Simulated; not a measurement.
# Os2TbGe2, PBE: a self-consistent calculation at fixed positions

Program: an electronic-structure code (development build), plane waves with its own PAW datasets. The cell is a known structure type with other elements put in, then strained and with its atoms displaced. It was generated, and needn't be a real material.

## Input

Lengths are in Å, energies in eV and positions fractional. Keys for the starting density, mixing and convergence are left out.

```yaml
crystal:
  lattice:
    - [0.020226, 4.30044, -0.01038]
    - [4.223348, 0.020226, 0.000703]
    - [2.120964, 2.17248, -5.00544]
  atoms:
    - { symbol: Os, position: [0.734207, 0.212347, 0.493254] }
    - { symbol: Os, position: [0.251405, 0.745463, 0.502222] }
    - { symbol: Tb, position: [0.03199, 0.066488, 0.976027] }
    - { symbol: Ge, position: [0.369065, 0.353808, 0.304126] }
    - { symbol: Ge, position: [0.605511, 0.638336, 0.760579] }
kpoints:
  mp_grid: { grid: [5, 5, 4], shift: [0.5, 0.0, 0.0] }
magnetization:
  spin_polarized: true
scf:
  occupations: { method: cold, width: 0.1056 }
hamiltonian:
  pseudopotentials: { kind: paw }
  xc: pbe
basis:
  ecutwfc: 420
```

## Result

- Free energy: -41303.2614 eV per cell, -8260.6523 eV per atom (its zero depends on the PAW datasets)
- Energy extrapolated to zero smearing: -41303.2621 eV per cell
- Valence electrons: 79
- k-points at the start of the run: 51
- Spin: collinear
- Total spin moment of the cell: about 5.9 μB

Electrons near each atom are the smooth valence density's integral over a sphere (radii in Å: Os 1.40, Tb 1.40, Ge 1.40). The spheres may overlap, only waves up to 11 Å⁻¹ are summed, and the values aren't ionic charges. The spin moments are the program's own, from other spheres that don't overlap.

| Atom | Electrons | Spin moment, μB |
|---|---|---|
| Os 1 | 15.18 | 0.01 |
| Os 2 | 15.12 | 0.01 |
| Tb 3 | 16.74 | 5.83 |
| Ge 4 | 13.99 | 0.00 |
| Ge 5 | 13.55 | -0.01 |

Long-wave Fourier components of the smooth valence density, as its integral over the cell times exp(-iG·r), in electrons:

| h k l | d, Å | Re | Im |
|---|---|---|---|
| 0 0 1 | 5.001 | -13.9 | 2.60 |
| 1 0 1 | 3.958 | 3.18 | 0.94 |
| 1 0 0 | 3.944 | -3.99 | -4.12 |
| 0 1 0 | 3.891 | 1.05 | -5.62 |
| 0 1 1 | 3.890 | -4.66 | -1.41 |
| 1 1 1 | 3.027 | 11.9 | -10.7 |
| 1 -1 0 | 2.999 | 12.2 | 5.16 |
| 1 0 2 | 2.641 | 23.6 | -4.22 |
| 1 0 -1 | 2.629 | 23.3 | 0.31 |
| 0 1 -1 | 2.617 | 22.3 | -2.20 |
| 0 1 2 | 2.616 | 26.1 | -6.19 |
| 1 1 2 | 2.594 | 20.8 | 1.02 |
| 1 1 0 | 2.586 | 22.0 | -3.25 |
| 1 -1 1 | 2.576 | 19.6 | 3.23 |

This state isn't known to be the ground state. An open f shell has many self-consistent states, and a run often ends in a higher one.
